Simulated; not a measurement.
# Cs2AgAuCl6, Hartree-Fock: a self-consistent calculation at fixed positions

Program: an electronic-structure code (development build), plane waves with its own PAW datasets. The cell is strained, with displaced atoms. It was generated, and needn't be a real material.

## Input

Lengths are in Å, energies in eV and positions fractional. Keys for the starting density, mixing and convergence are left out.

```yaml
crystal:
  lattice:
    - [0.000369, 5.051562, 5.304047]
    - [5.116765, 0.104495, 5.19992]
    - [5.162768, 4.993439, 0.058492]
  atoms:
    - { symbol: Cs, position: [0.249623, 0.274668, 0.221211] }
    - { symbol: Cs, position: [0.743192, 0.742673, 0.739224] }
    - { symbol: Ag, position: [0.501704, 0.490371, 0.49632] }
    - { symbol: Au, position: [0.99576, 0.02899, 0.98126] }
    - { symbol: Cl, position: [0.777278, 0.249192, 0.223788] }
    - { symbol: Cl, position: [0.237085, 0.77244, 0.231903] }
    - { symbol: Cl, position: [0.250899, 0.749946, 0.746953] }
    - { symbol: Cl, position: [0.779724, 0.24173, 0.749132] }
    - { symbol: Cl, position: [0.237602, 0.247031, 0.758245] }
    - { symbol: Cl, position: [0.751836, 0.764301, 0.246928] }
kpoints:
  mp_grid: { grid: [2, 2, 2], shift: [0, 0, 0] }
magnetization:
  spin_polarized: false
scf:
  occupations: { method: fermi_dirac }
hamiltonian:
  pseudopotentials: { kind: paw }
  xc: hf
basis:
  ecutwfc: 420
```

## Result

The hybrid ran on the mesh above. Its free energy and density were then corrected to a 3×3×3 mesh, by adding the change that a PBE run showed between the two meshes.

- Free energy: -38161.8328 eV per cell, -3816.1833 eV per atom (its zero depends on the PAW datasets)
- Valence electrons: 98
- k-points at the start of the run: 8
- Spin: not polarised

Electrons near each atom are the smooth valence density's integral over a sphere (radii in Å: Cs 1.40, Ag 1.40, Au 1.40, Cl 1.28). The spheres may overlap, only waves up to 11 Å⁻¹ are summed, and the values aren't ionic charges.

| Atom | Electrons |
|---|---|
| Cs 1 | 6.68 |
| Cs 2 | 6.68 |
| Ag 3 | 17.94 |
| Au 4 | 17.74 |
| Cl 5 | 6.35 |
| Cl 6 | 6.27 |
| Cl 7 | 6.30 |
| Cl 8 | 6.35 |
| Cl 9 | 6.36 |
| Cl 10 | 6.30 |

Long-wave Fourier components of the smooth valence density, as the integral over the cell of the density times exp(-iG·r), in electrons:

| h k l | d, Å | Re | Im |
|---|---|---|---|
| 1 1 1 | 5.962 | 2.12 | -1.78 |
| 1 0 0 | 5.958 | 2.34 | 0.40 |
| 0 0 1 | 5.869 | 2.03 | 1.66 |
| 0 1 0 | 5.799 | -0.23 | -3.80 |
| 1 1 0 | 5.221 | 30.9 | -3.27 |
| 0 1 1 | 5.139 | 31.1 | -1.97 |
| 1 0 1 | 4.968 | 31.4 | 0.91 |
| 1 0 -1 | 3.679 | 26.8 | -2.36 |
| 2 1 1 | 3.658 | 27.1 | 1.62 |
| 1 2 1 | 3.646 | 26.0 | -1.02 |
| 1 1 2 | 3.589 | 26.5 | 2.80 |
| 1 -1 0 | 3.555 | 26.4 | 3.80 |
| 0 1 -1 | 3.543 | 25.7 | -4.45 |
| 2 1 0 | 3.163 | 1.09 | -2.55 |

This state isn't known to be the ground state.
